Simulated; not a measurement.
# HoNi2Si2, r2SCAN: a self-consistent calculation at fixed positions

Program: an electronic-structure code (development build), plane waves with its own PAW datasets. The cell is a known structure type with other elements put in, at an estimated volume. It was generated, and needn't be a real material.

## Input

Lengths are in Å, energies in eV and positions fractional. Keys for the starting density, mixing and convergence are left out.

```yaml
crystal:
  lattice:
    - [0.0, 3.950837, 0.0]
    - [3.950837, 0.0, 0.0]
    - [1.975419, 1.975419, -4.865975]
  atoms:
    - { symbol: Ho, position: [0.0, 0.0, 0.0] }
    - { symbol: Ni, position: [0.75, 0.25, 0.5] }
    - { symbol: Ni, position: [0.25, 0.75, 0.5] }
    - { symbol: Si, position: [0.377, 0.377, 0.246] }
    - { symbol: Si, position: [0.623, 0.623, 0.754] }
kpoints:
  mp_grid: { grid: [5, 5, 4], shift: [0.5, 0.5, 0.0] }
magnetization:
  spin_polarized: false
scf:
  occupations: { method: fermi_dirac, width: 0.0145 }
hamiltonian:
  pseudopotentials: { kind: paw }
  xc: r2scan
basis:
  ecutwfc: 500
```

## Result

- Free energy: -24300.4054 eV per cell, -4860.0811 eV per atom (its zero depends on the PAW datasets)
- Energy extrapolated to zero smearing: -24300.3956 eV per cell
- Valence electrons: 65
- k-points at the start of the run: 51 (the crystal's symmetry wasn't imposed)
- Spin: not polarised

Electrons near each atom are the smooth valence density's integral over a sphere (radii in Å: Ho 1.40, Ni 1.38, Si 1.40). The spheres may overlap, only waves up to 11 Å⁻¹ are summed, and the values aren't ionic charges.

| Atom | Electrons |
|---|---|
| Ho 1 | 18.94 |
| Ni 2 | 17.94 |
| Ni 3 | 17.94 |
| Si 4 | 3.72 |
| Si 5 | 3.72 |

Long-wave Fourier components of the smooth valence density, as its integral over the cell times exp(-iG·r), in electrons:

| h k l | d, Å | Re | Im |
|---|---|---|---|
| 0 0 1 | 4.866 | -14.7 | 0.00 |
| 0 1 1 | 3.661 | 12.8 | 0.00 |
| 1 0 1 | 3.661 | 12.8 | 0.00 |
| 0 1 0 | 3.661 | 12.8 | 0.00 |
| 1 0 0 | 3.661 | 12.8 | 0.00 |
| 1 -1 0 | 2.794 | -11.8 | 0.00 |
| 1 1 1 | 2.794 | -11.8 | 0.00 |
| 0 1 2 | 2.507 | 12.5 | 0.00 |
| 1 0 2 | 2.507 | 12.5 | 0.00 |
| 0 1 -1 | 2.507 | 12.5 | 0.00 |
| 1 0 -1 | 2.507 | 12.5 | 0.00 |
| 0 0 2 | 2.433 | 34.7 | 0.00 |
| 1 1 2 | 2.423 | 35.6 | 0.00 |
| 1 -1 1 | 2.423 | 35.6 | 0.00 |

This state isn't known to be the ground state.
